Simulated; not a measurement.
# O6YRb2Na, a composed functional: a self-consistent calculation at fixed positions

Program: an electronic-structure code (development build), plane waves with its own PAW datasets. The cell is a known structure type with other elements put in, at an estimated volume. It was generated, and needn't be a real material.

## Input

Lengths are in Å, energies in eV and positions fractional. Keys for the starting density, mixing and convergence are left out.

```yaml
crystal:
  lattice:
    - [0.0, 4.378551, 4.378551]
    - [4.378551, 0.0, 4.378551]
    - [4.378551, 4.378551, 0.0]
  atoms:
    - { symbol: O, position: [0.75, 0.25, 0.25] }
    - { symbol: O, position: [0.25, 0.75, 0.25] }
    - { symbol: O, position: [0.25, 0.75, 0.75] }
    - { symbol: O, position: [0.75, 0.25, 0.75] }
    - { symbol: O, position: [0.25, 0.25, 0.75] }
    - { symbol: O, position: [0.75, 0.75, 0.25] }
    - { symbol: "Y", position: [0.0, 0.0, 0.0] }
    - { symbol: Rb, position: [0.25, 0.25, 0.25] }
    - { symbol: Rb, position: [0.75, 0.75, 0.75] }
    - { symbol: Na, position: [0.5, 0.5, 0.5] }
kpoints:
  mp_grid: { grid: [4, 4, 4], shift: [0.0, 0.0, 0.0] }
magnetization:
  spin_polarized: false
scf:
  occupations: { method: fermi_dirac, width: 0.0165 }
  lower_state_search: "off"
hamiltonian:
  pseudopotentials: { kind: paw }
  xc:
    exchange: { pbe: { weight: 1.0, kappa: 0.818, mu: 0.2543 } }
    correlation: { pbe: { weight: 1.0, beta: 0.0876 } }
basis:
  ecutwfc: 420
```

## Result

- Free energy: -15324.9548 eV per cell, -1532.4955 eV per atom (its zero depends on the PAW datasets)
- Energy extrapolated to zero smearing: -15324.9477 eV per cell
- Valence electrons: 74
- k-points at the start of the run: 8
- Spin: not polarised

Electrons near each atom are the smooth valence density's integral over a sphere (radii in Å: O 0.95, Y 1.40, Rb 1.40, Na 1.40). The spheres may overlap, only waves up to 11 Å⁻¹ are summed, and the values aren't ionic charges.

| Atom | Electrons |
|---|---|
| O 1 | 5.40 |
| O 2 | 5.40 |
| O 3 | 5.40 |
| O 4 | 5.40 |
| O 5 | 5.40 |
| O 6 | 5.40 |
| Y 7 | 9.30 |
| Rb 8 | 7.48 |
| Rb 9 | 7.48 |
| Na 10 | 8.80 |

Long-wave Fourier components of the smooth valence density, as its integral over the cell times exp(-iG·r), in electrons:

| h k l | d, Å | Re | Im |
|---|---|---|---|
| 0 0 1 | 5.056 | 0.14 | 0.00 |
| 0 1 0 | 5.056 | 0.14 | 0.00 |
| 1 0 0 | 5.056 | 0.14 | 0.00 |
| 1 1 1 | 5.056 | 0.14 | 0.00 |
| 0 1 1 | 4.379 | 13.5 | 0.00 |
| 1 0 1 | 4.379 | 13.5 | 0.00 |
| 1 1 0 | 4.379 | 13.5 | 0.00 |
| 0 1 -1 | 3.096 | 11.9 | 0.00 |
| 1 0 -1 | 3.096 | 11.9 | 0.00 |
| 1 1 2 | 3.096 | 11.9 | 0.00 |
| 1 2 1 | 3.096 | 11.9 | 0.00 |
| 1 -1 0 | 3.096 | 11.9 | 0.00 |
| 2 1 1 | 3.096 | 11.9 | 0.00 |
| 0 1 2 | 2.640 | -1.76 | 0.00 |

This state isn't known to be the ground state.
